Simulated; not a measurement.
# W2Al2B2, r2SCAN: a self-consistent calculation at fixed positions

Program: an electronic-structure code (development build), plane waves with its own PAW datasets. The cell is strained, with displaced atoms. It was generated, and needn't be a real material.

## Input

Lengths are in Å, energies in eV and positions fractional. Keys for the starting density, mixing and convergence are left out.

```yaml
crystal:
  lattice:
    - [3.211483, 0.027148, 0.0283]
    - [1.546784, -7.019801, 0.073104]
    - [-0.02742, 0.026302, -3.131515]
  atoms:
    - { symbol: W, position: [0.907984, 0.180765, 0.746071] }
    - { symbol: W, position: [0.092364, 0.823094, 0.251537] }
    - { symbol: Al, position: [0.302644, 0.401229, 0.253119] }
    - { symbol: Al, position: [0.696541, 0.601056, 0.745094] }
    - { symbol: B, position: [0.468319, 0.07497, 0.258683] }
    - { symbol: B, position: [0.53535, 0.933558, 0.758258] }
kpoints:
  mp_grid: { grid: [6, 3, 6], shift: [0.5, 0.0, 0.0] }
magnetization:
  spin_polarized: true
scf:
  occupations: { method: methfessel_paxton, width: 0.2495 }
hamiltonian:
  pseudopotentials: { kind: paw }
  xc: r2scan
basis:
  ecutwfc: 500
```

## Result

- Free energy: -22190.4064 eV per cell, -3698.4011 eV per atom (its zero depends on the PAW datasets)
- Energy extrapolated to zero smearing: -22190.4072 eV per cell
- Valence electrons: 40
- k-points at the start of the run: 54
- Spin: collinear, with every site's spin moment under 0.01 μB

Electrons near each atom are the smooth valence density's integral over a sphere (radii in Å: W 1.40, Al 1.40, B 1.15). The spheres may overlap, only waves up to 11 Å⁻¹ are summed, and the values aren't ionic charges.

| Atom | Electrons |
|---|---|
| W 1 | 12.75 |
| W 2 | 12.72 |
| Al 3 | 2.55 |
| Al 4 | 2.53 |
| B 5 | 3.29 |
| B 6 | 3.28 |

Long-wave Fourier components of the smooth valence density, as its integral over the cell times exp(-iG·r), in electrons:

| h k l | d, Å | Re | Im |
|---|---|---|---|
| 0 1 0 | 7.032 | 11.6 | -0.23 |
| 0 2 0 | 3.516 | -8.18 | 0.14 |
| 1 0 0 | 3.142 | 9.71 | 0.02 |
| 0 0 1 | 3.131 | -0.31 | 0.00 |
| 1 1 0 | 3.119 | 10.0 | -0.06 |
| 0 1 -1 | 2.878 | -11.1 | 0.28 |
| 0 1 1 | 2.842 | 10.8 | 0.04 |
| 1 -1 0 | 2.670 | -3.07 | -0.04 |
| 1 2 0 | 2.628 | -2.53 | 0.14 |
| 0 2 -1 | 2.358 | -6.80 | 0.27 |
| 0 3 0 | 2.344 | -9.58 | 0.33 |
| 0 2 1 | 2.319 | 6.79 | 0.02 |
| 1 1 -1 | 2.233 | -5.41 | 0.09 |
| 1 0 -1 | 2.233 | 5.39 | -0.04 |

This state isn't known to be the ground state.
